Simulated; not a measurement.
# La6Sb2O6, a composed functional: a self-consistent calculation at fixed positions

Program: an electronic-structure code (development build), plane waves with its own PAW datasets. The cell is a known structure type with other elements put in, at an estimated volume, with no exact symmetry. It was generated, and needn't be a real material.

## Input

Lengths are in Å, energies in eV and positions fractional. Keys for the starting density, mixing and convergence are left out.

```yaml
crystal:
  lattice:
    - [0.00167781, 4.16241564, 0.08005497]
    - [6.96869772, -2.07837557, 0.01905884]
    - [-1.12676926, 1.86934532, -10.87240695]
  atoms:
    - { symbol: La, position: [0.616447, 0.790364, 0.557902] }
    - { symbol: La, position: [0.395714, 0.210011, 0.437539] }
    - { symbol: La, position: [0.611224, 0.358759, 0.102187] }
    - { symbol: La, position: [0.350747, 0.654631, 0.899602] }
    - { symbol: La, position: [0.162505, 0.095591, 0.792411] }
    - { symbol: La, position: [0.855272, 0.897137, 0.20752] }
    - { symbol: Sb, position: [0.114849, 0.563518, 0.323541] }
    - { symbol: Sb, position: [0.861572, 0.443108, 0.683168] }
    - { symbol: O, position: [0.189212, 0.964638, 0.582023] }
    - { symbol: O, position: [0.833441, 0.031035, 0.413632] }
    - { symbol: O, position: [0.431718, 0.087199, 0.204877] }
    - { symbol: O, position: [0.559258, 0.917654, 0.802056] }
    - { symbol: O, position: [0.165159, 0.313168, 0.994374] }
    - { symbol: O, position: [0.841839, 0.69867, 0.017933] }
kpoints:
  mp_grid: { grid: [5, 3, 2], shift: [0.5, 0.0, 0.0] }
magnetization:
  spin_polarized: false
scf:
  occupations: { method: fermi_dirac, width: 0.1072 }
  lower_state_search: "off"
hamiltonian:
  pseudopotentials: { kind: paw }
  xc:
    exchange: { pbe: { weight: 1.0, kappa: 0.878, mu: 0.1231 } }
    correlation: lda
basis:
  ecutwfc: 420
```

## Result

- Free energy: -53635.7076 eV per cell, -3831.1220 eV per atom (its zero depends on the PAW datasets)
- Energy extrapolated to zero smearing: -53635.7057 eV per cell
- Valence electrons: 132
- k-points at the start of the run: 16
- Spin: not polarised

Electrons near each atom are the smooth valence density's integral over a sphere (radii in Å: La 1.40, Sb 1.40, O 0.95). The spheres may overlap, only waves up to 11 Å⁻¹ are summed, and the values aren't ionic charges.

| Atom | Electrons |
|---|---|
| La 1 | 8.20 |
| La 2 | 8.20 |
| La 3 | 8.30 |
| La 4 | 8.29 |
| La 5 | 8.23 |
| La 6 | 8.27 |
| Sb 7 | 13.26 |
| Sb 8 | 13.25 |
| O 9 | 5.69 |
| O 10 | 5.70 |
| O 11 | 5.68 |
| O 12 | 5.70 |
| O 13 | 5.66 |
| O 14 | 5.67 |

Long-wave Fourier components of the smooth valence density, as its integral over the cell times exp(-iG·r), in electrons:

| h k l | d, Å | Re | Im |
|---|---|---|---|
| 0 0 1 | 10.896 | -4.46 | -0.80 |
| 0 1 0 | 6.926 | 0.04 | 1.43 |
| 0 1 -1 | 6.164 | -7.08 | -0.10 |
| 0 1 1 | 5.572 | -9.94 | 0.09 |
| 0 0 2 | 5.448 | -6.42 | 0.63 |
| 0 1 -2 | 4.534 | 2.26 | -0.27 |
| 0 1 2 | 4.068 | -4.98 | 1.48 |
| 1 0 0 | 3.964 | 5.49 | -0.56 |
| 1 -1 0 | 3.926 | -3.28 | -3.67 |
| 1 -1 1 | 3.919 | 5.09 | -0.99 |
| 1 0 1 | 3.869 | -5.27 | -2.44 |
| 0 0 3 | 3.632 | 6.29 | -2.02 |
| 1 0 -1 | 3.597 | -2.71 | 0.11 |
| 1 -1 -1 | 3.503 | 9.13 | 2.34 |

This state isn't known to be the ground state.
